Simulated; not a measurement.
# CeAs, PBE: a self-consistent calculation at fixed positions

Program: an electronic-structure code (development build), plane waves with its own PAW datasets. The cell is a known structure type with other elements put in, then strained and with its atoms displaced. It was generated, and needn't be a real material.

## Input

Lengths are in Å, energies in eV and positions fractional. Keys for the starting density, mixing and convergence are left out.

```yaml
crystal:
  lattice:
    - [0.096219, 3.066647, 3.159628]
    - [3.000874, 0.115736, 3.140111]
    - [3.023297, 3.069553, 0.093313]
  atoms:
    - { symbol: Ce, position: [0.950088, 0.955729, 0.024966] }
    - { symbol: As, position: [0.436409, 0.492411, 0.588676] }
kpoints:
  mp_grid: { grid: [5, 5, 5], shift: [0.5, 0.0, 0.0] }
magnetization:
  spin_polarized: false
scf:
  occupations: { method: fermi_dirac }
  lower_state_search: "off"
hamiltonian:
  pseudopotentials: { kind: paw }
  xc: pbe
basis:
  ecutwfc: 420
```

## Result

- Free energy: -11434.2415 eV per cell, -5717.1207 eV per atom (its zero depends on the PAW datasets)
- Energy extrapolated to zero smearing: -11434.1252 eV per cell
- Valence electrons: 27
- k-points at the start of the run: 63
- Spin: not polarised

Electrons near each atom are the smooth valence density's integral over a sphere (radii in Å: Ce 1.40, As 1.40). The spheres may overlap, only waves up to 11 Å⁻¹ are summed, and the values aren't ionic charges.

| Atom | Electrons |
|---|---|
| Ce 1 | 9.34 |
| As 2 | 14.24 |

Long-wave Fourier components of the smooth valence density, as its integral over the cell times exp(-iG·r), in electrons:

| h k l | d, Å | Re | Im |
|---|---|---|---|
| 1 1 1 | 3.610 | -5.85 | 3.79 |
| 0 0 1 | 3.468 | -3.78 | 5.00 |
| 1 0 0 | 3.457 | -4.81 | -2.56 |
| 0 1 0 | 3.430 | -5.61 | 1.03 |
| 1 1 0 | 3.101 | 13.3 | 7.16 |
| 1 0 1 | 3.007 | 14.5 | -0.89 |
| 0 1 1 | 2.962 | 13.1 | -4.37 |
| 2 1 1 | 2.199 | 9.13 | 3.74 |
| 1 2 1 | 2.167 | 9.28 | 0.88 |
| 1 1 2 | 2.152 | 7.96 | -4.17 |
| 0 1 -1 | 2.121 | 7.99 | 5.13 |
| 1 0 -1 | 2.117 | 6.05 | 7.03 |
| 1 -1 0 | 2.070 | 8.64 | 2.60 |
| 2 2 1 | 1.895 | -5.72 | -1.14 |

This state isn't known to be the ground state.
